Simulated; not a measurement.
# CuO, PBE +U: a self-consistent calculation at fixed positions

Program: an electronic-structure code (development build), plane waves with its own PAW datasets. The cell is a known structure type with other elements put in, at an estimated volume. It was generated, and needn't be a real material.

## Input

Lengths are in Å, energies in eV and positions fractional. Keys for the starting density, mixing and convergence are left out.

```yaml
crystal:
  lattice:
    - [0.0, 2.09295749, 2.09295749]
    - [2.09295749, 0.0, 2.09295749]
    - [2.09295749, 2.09295749, 0.0]
  atoms:
    - { symbol: Cu, position: [0.0, 0.0, 0.0], spin: 1.0 }
    - { symbol: O, position: [0.5, 0.5, 0.5] }
kpoints:
  mp_grid: { grid: [7, 7, 7], shift: [0.0, 0.0, 0.0] }
magnetization:
  spin_polarized: true
scf:
  occupations: { method: fermi_dirac, width: 0.0735 }
hamiltonian:
  pseudopotentials: { kind: paw }
  xc: pbe
  hubbard:
    sites: [{ species: Cu, l: d, u_eff: 5.31 }]
    projectors: all-electron-ortho-atomic
basis:
  ecutwfc: 420
```

## Result

- Free energy: -7189.7521 eV per cell, -3594.8760 eV per atom (its zero depends on the PAW datasets)
- Energy extrapolated to zero smearing: -7189.7438 eV per cell
- Valence electrons: 25
- k-points at the start of the run: 20
- Spin: collinear
- Total spin moment of the cell: about 0.7 μB

Electrons near each atom are the smooth valence density's integral over a sphere (radii in Å: Cu 1.40, O 0.95). The spheres may overlap, only waves up to 11 Å⁻¹ are summed, and the values aren't ionic charges. The spin moments are the program's own, from other spheres that don't overlap.

| Atom | Electrons | Spin moment, μB |
|---|---|---|
| Cu 1 | 18.85 | 0.36 |
| O 2 | 5.60 | 0.29 |

Eigenvalues of the Hubbard occupation matrices (spin up; spin down):

- Cu 1 3d: 0.97 0.97 1.00 1.00 1.00; 0.81 0.81 1.00 1.00 1.00

Long-wave Fourier components of the smooth valence density, as its integral over the cell times exp(-iG·r), in electrons:

| h k l | d, Å | Re | Im |
|---|---|---|---|
| 0 0 1 | 2.417 | 9.29 | 0.00 |
| 0 1 0 | 2.417 | 9.29 | 0.00 |
| 1 0 0 | 2.417 | 9.29 | 0.00 |
| 1 1 1 | 2.417 | 9.29 | 0.00 |
| 0 1 1 | 2.093 | 15.0 | 0.00 |
| 1 0 1 | 2.093 | 15.0 | 0.00 |
| 1 1 0 | 2.093 | 15.0 | 0.00 |
| 0 1 -1 | 1.480 | 10.2 | 0.00 |
| 1 0 -1 | 1.480 | 10.2 | 0.00 |
| 1 1 2 | 1.480 | 10.2 | 0.00 |
| 1 2 1 | 1.480 | 10.2 | 0.00 |
| 1 -1 0 | 1.480 | 10.2 | 0.00 |
| 2 1 1 | 1.480 | 10.2 | 0.00 |
| 0 1 2 | 1.262 | 5.69 | 0.00 |

This state isn't known to be the ground state.
